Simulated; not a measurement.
# Ag6Ba4Rb2, LDA: a self-consistent calculation at fixed positions

Program: an electronic-structure code (development build), plane waves with its own PAW datasets. The cell is a known structure type with other elements put in, at an estimated volume. It was generated, and needn't be a real material.

## Input

Lengths are in Å, energies in eV and positions fractional. Keys for the starting density, mixing and convergence are left out.

```yaml
crystal:
  lattice:
    - [0.0, 4.765016, 0.0]
    - [9.054252, -2.382508, 0.0]
    - [3.701933, 0.0, -8.704302]
  atoms:
    - { symbol: Ag, position: [0.6925, 0.385, 0.542] }
    - { symbol: Ag, position: [0.3075, 0.615, 0.458] }
    - { symbol: Ba, position: [0.5204, 0.0408, 0.7735] }
    - { symbol: Ba, position: [0.4796, 0.9592, 0.2265] }
    - { symbol: Ba, position: [0.2018, 0.4036, 0.2991] }
    - { symbol: Ba, position: [0.7982, 0.5964, 0.7009] }
    - { symbol: Ag, position: [0.0622, 0.1244, 0.5922] }
    - { symbol: Ag, position: [0.9378, 0.8756, 0.4078] }
    - { symbol: Rb, position: [0.1347, 0.2694, 0.9535] }
    - { symbol: Rb, position: [0.8653, 0.7306, 0.0465] }
    - { symbol: Ag, position: [0.5878, 0.1756, 0.3745] }
    - { symbol: Ag, position: [0.4122, 0.8244, 0.6255] }
kpoints:
  mp_grid: { grid: [4, 2, 2], shift: [0.0, 0.5, 0.0] }
magnetization:
  spin_polarized: false
scf:
  occupations: { method: fermi_dirac }
  lower_state_search: "off"
hamiltonian:
  pseudopotentials: { kind: paw }
  xc: lda
basis:
  ecutwfc: 420
```

## Result

- Free energy: -74205.6936 eV per cell, -6183.8078 eV per atom (its zero depends on the PAW datasets)
- Energy extrapolated to zero smearing: -74205.5776 eV per cell
- Valence electrons: 172
- k-points at the start of the run: 8
- Spin: not polarised

Electrons near each atom are the smooth valence density's integral over a sphere (radii in Å: Ag 1.40, Ba 1.40, Rb 1.40). The spheres may overlap, only waves up to 11 Å⁻¹ are summed, and the values aren't ionic charges.

| Atom | Electrons |
|---|---|
| Ag 1 | 18.12 |
| Ag 2 | 18.12 |
| Ba 3 | 7.52 |
| Ba 4 | 7.52 |
| Ba 5 | 7.48 |
| Ba 6 | 7.48 |
| Ag 7 | 18.12 |
| Ag 8 | 18.12 |
| Rb 9 | 7.47 |
| Rb 10 | 7.47 |
| Ag 11 | 18.14 |
| Ag 12 | 18.14 |

Long-wave Fourier components of the smooth valence density, as its integral over the cell times exp(-iG·r), in electrons:

| h k l | d, Å | Re | Im |
|---|---|---|---|
| 0 0 1 | 8.704 | -78.0 | 0.00 |
| 0 1 0 | 8.332 | 15.3 | 0.00 |
| 0 1 1 | 7.713 | -5.05 | 0.00 |
| 0 1 -1 | 5.103 | 0.11 | 0.00 |
| 0 1 2 | 4.682 | -7.42 | 0.00 |
| 1 0 0 | 4.581 | -9.07 | 0.00 |
| 1 -1 0 | 4.581 | -9.07 | 0.00 |
| 0 2 1 | 4.507 | 4.79 | 0.00 |
| 0 0 2 | 4.352 | 28.4 | 0.00 |
| 1 0 1 | 4.247 | 11.3 | 0.00 |
| 1 -1 -1 | 4.247 | 11.3 | 0.00 |
| 0 2 0 | 4.166 | -12.0 | 0.00 |
| 1 0 -1 | 3.885 | 7.39 | 0.00 |
| 1 -1 1 | 3.885 | 7.38 | 0.00 |

This state isn't known to be the ground state.
